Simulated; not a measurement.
# SSe2Ca2Br2, r2SCAN50: a self-consistent calculation at fixed positions

Program: an electronic-structure code (development build), plane waves with its own PAW datasets. The cell is a known structure type with other elements put in, at an estimated volume. It was generated, and needn't be a real material.

## Input

Lengths are in Å, energies in eV and positions fractional. Keys for the starting density, mixing and convergence are left out.

```yaml
crystal:
  lattice:
    - [0.0, 4.234366, 0.0]
    - [4.234366, 0.0, 0.0]
    - [2.117183, 2.117183, -9.432529]
  atoms:
    - { symbol: S, position: [0.0, 0.0, 0.0] }
    - { symbol: Se, position: [0.5, 0.0, 0.0] }
    - { symbol: Se, position: [0.0, 0.5, 0.0] }
    - { symbol: Ca, position: [0.4097, 0.4097, 0.1806] }
    - { symbol: Ca, position: [0.5903, 0.5903, 0.8194] }
    - { symbol: Br, position: [0.1707, 0.1707, 0.6586] }
    - { symbol: Br, position: [0.8293, 0.8293, 0.3414] }
kpoints:
  mp_grid: { grid: [3, 3, 1], shift: [0, 0, 0] }
magnetization:
  spin_polarized: false
scf:
  occupations: { method: fermi_dirac }
hamiltonian:
  pseudopotentials: { kind: paw }
  xc: r2scan50
basis:
  ecutwfc: 500
```

## Result

The hybrid ran on the mesh above. Its free energy and density were then corrected to a 4×4×2 mesh, by adding the change that an r2SCAN run showed between the two meshes.

- Free energy: -21089.6900 eV per cell, -3012.8129 eV per atom (its zero depends on the PAW datasets)
- Valence electrons: 72
- k-points at the start of the run: 4
- Spin: not polarised

Electrons near each atom are the smooth valence density's integral over a sphere (radii in Å: S 1.32, Se 1.40, Ca 1.40, Br 1.40). The spheres may overlap, only waves up to 11 Å⁻¹ are summed, and the values aren't ionic charges.

| Atom | Electrons |
|---|---|
| S 1 | 6.35 |
| Se 2 | 15.91 |
| Se 3 | 15.91 |
| Ca 4 | 8.49 |
| Ca 5 | 8.49 |
| Br 6 | 6.10 |
| Br 7 | 6.10 |

Long-wave Fourier components of the smooth valence density, as its integral over the cell times exp(-iG·r), in electrons:

| h k l | d, Å | Re | Im |
|---|---|---|---|
| 0 0 1 | 9.432 | 36.7 | 0.00 |
| 0 0 2 | 4.716 | 17.8 | 0.00 |
| 0 1 0 | 4.132 | -3.56 | 0.00 |
| 0 1 1 | 4.132 | -3.56 | 0.00 |
| 1 0 0 | 4.132 | -3.56 | 0.00 |
| 1 0 1 | 4.132 | -3.56 | 0.00 |
| 0 1 2 | 3.512 | -2.83 | 0.00 |
| 0 1 -1 | 3.512 | -2.83 | 0.00 |
| 1 0 2 | 3.512 | -2.83 | 0.00 |
| 1 0 -1 | 3.512 | -2.83 | 0.00 |
| 0 0 3 | 3.144 | 20.1 | 0.00 |
| 1 1 1 | 2.994 | -2.42 | 0.00 |
| 1 -1 0 | 2.994 | -2.41 | 0.00 |
| 1 1 0 | 2.854 | -16.9 | 0.00 |

This state isn't known to be the ground state.
